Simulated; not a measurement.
# Na2Si2Pd2, PBE: a self-consistent calculation at fixed positions

Program: an electronic-structure code (development build), plane waves with its own PAW datasets. The cell is a known structure type with other elements put in, then strained and with its atoms displaced. It was generated, and needn't be a real material.

## Input

Lengths are in Å, energies in eV and positions fractional. Keys for the starting density, mixing and convergence are left out.

```yaml
crystal:
  lattice:
    - [-2.172888, 3.458362, 3.683267]
    - [4.309678, -0.061584, 0.037993]
    - [2.072086, 3.479557, -3.762825]
  atoms:
    - { symbol: Na, position: [0.609242, 0.57251, 0.402266] }
    - { symbol: Na, position: [0.199083, 0.710604, 0.772246] }
    - { symbol: Si, position: [0.633745, 0.329596, 0.983502] }
    - { symbol: Si, position: [0.983224, 0.382043, 0.307265] }
    - { symbol: Pd, position: [0.186841, 0.998264, 0.163888] }
    - { symbol: Pd, position: [0.792282, 0.998306, 0.808234] }
kpoints:
  mp_grid: { grid: [4, 5, 4], shift: [0.0, 0.5, 0.5] }
magnetization:
  spin_polarized: false
scf:
  occupations: { method: fermi_dirac }
  lower_state_search: "off"
hamiltonian:
  pseudopotentials: { kind: paw }
  xc: pbe
basis:
  ecutwfc: 420
```

## Result

- Free energy: -18191.3697 eV per cell, -3031.8950 eV per atom (its zero depends on the PAW datasets)
- Energy extrapolated to zero smearing: -18191.3276 eV per cell
- Valence electrons: 62
- k-points at the start of the run: 40
- Spin: not polarised

Electrons near each atom are the smooth valence density's integral over a sphere (radii in Å: Na 1.40, Si 1.40, Pd 1.40). The spheres may overlap, only waves up to 11 Å⁻¹ are summed, and the values aren't ionic charges.

| Atom | Electrons |
|---|---|
| Na 1 | 8.40 |
| Na 2 | 8.39 |
| Si 3 | 3.42 |
| Si 4 | 3.36 |
| Pd 5 | 17.39 |
| Pd 6 | 17.32 |

Long-wave Fourier components of the smooth valence density, as its integral over the cell times exp(-iG·r), in electrons:

| h k l | d, Å | Re | Im |
|---|---|---|---|
| 0 0 1 | 5.143 | 9.78 | 2.26 |
| 1 0 0 | 5.031 | 7.13 | 0.36 |
| 0 1 0 | 3.761 | 16.6 | 7.75 |
| 1 0 -1 | 3.741 | 20.4 | -7.77 |
| 1 -1 0 | 3.707 | 6.51 | -2.30 |
| 1 -1 -1 | 3.706 | 19.2 | 8.31 |
| 0 1 1 | 3.613 | 10.2 | 1.52 |
| 1 0 1 | 3.467 | -5.57 | -2.47 |
| 0 1 -1 | 2.669 | 18.3 | -4.75 |
| 1 1 0 | 2.603 | 14.7 | -2.15 |
| 2 -1 -1 | 2.599 | 10.3 | -3.36 |
| 1 -1 1 | 2.596 | -20.2 | -10.8 |
| 1 -1 -2 | 2.595 | 17.9 | -5.87 |
| 0 0 2 | 2.571 | -16.1 | 5.90 |

This state isn't known to be the ground state.
